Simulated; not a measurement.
# Fe2Ho2Ge2, PBE: a self-consistent calculation at fixed positions

Program: an electronic-structure code (development build), plane waves with its own PAW datasets. The cell is a known structure type with other elements put in, then strained and with its atoms displaced. It was generated, and needn't be a real material.

## Input

Lengths are in Å, energies in eV and positions fractional. Keys for the starting density, mixing and convergence are left out.

```yaml
crystal:
  lattice:
    - [0.064219, 3.922184, 0.022727]
    - [5.373643, -1.873851, -0.062414]
    - [-1.14819, 1.910237, -5.358139]
  atoms:
    - { symbol: Fe, position: [0.139225, 0.815273, 0.429593] }
    - { symbol: Fe, position: [0.777758, 0.169936, 0.584318] }
    - { symbol: Ho, position: [0.368276, 0.622047, 0.724648] }
    - { symbol: Ho, position: [0.642125, 0.334894, 0.237314] }
    - { symbol: Ge, position: [0.017045, 0.130484, 0.860504] }
    - { symbol: Ge, position: [0.884134, 0.943438, 0.236307] }
kpoints:
  mp_grid: { grid: [5, 4, 4], shift: [0.5, 0.0, 0.5] }
magnetization:
  spin_polarized: false
scf:
  occupations: { method: fermi_dirac }
  lower_state_search: "off"
hamiltonian:
  pseudopotentials: { kind: paw }
  xc: pbe
basis:
  ecutwfc: 420
```

## Result

- Free energy: -40183.2697 eV per cell, -6697.2116 eV per atom (its zero depends on the PAW datasets)
- Energy extrapolated to zero smearing: -40182.5784 eV per cell
- Valence electrons: 102
- k-points at the start of the run: 40
- Spin: not polarised

Electrons near each atom are the smooth valence density's integral over a sphere (radii in Å: Fe 1.40, Ho 1.40, Ge 1.40). The spheres may overlap, only waves up to 11 Å⁻¹ are summed, and the values aren't ionic charges.

| Atom | Electrons |
|---|---|
| Fe 1 | 15.87 |
| Fe 2 | 16.15 |
| Ho 3 | 18.99 |
| Ho 4 | 19.24 |
| Ge 5 | 13.36 |
| Ge 6 | 13.72 |

Long-wave Fourier components of the smooth valence density, as its integral over the cell times exp(-iG·r), in electrons:

| h k l | d, Å | Re | Im |
|---|---|---|---|
| 0 0 1 | 5.380 | -17.8 | -1.91 |
| 0 1 0 | 5.289 | 10.4 | -7.14 |
| 0 1 -1 | 4.230 | 0.47 | -1.88 |
| 1 0 0 | 3.603 | 9.16 | 9.44 |
| 1 -1 1 | 3.513 | -20.0 | 3.37 |
| 0 1 1 | 3.436 | -6.15 | -14.5 |
| 1 0 1 | 3.422 | 18.9 | -2.16 |
| 1 -1 0 | 3.389 | -3.16 | 8.26 |
| 1 0 -1 | 2.694 | -17.6 | 2.82 |
| 0 0 2 | 2.690 | -22.8 | 0.39 |
| 1 1 0 | 2.687 | 55.0 | 9.82 |
| 0 2 0 | 2.644 | -12.2 | -5.83 |
| 1 -1 2 | 2.635 | -1.93 | 2.26 |
| 0 1 -2 | 2.625 | 17.8 | -5.19 |

This state isn't known to be the ground state.
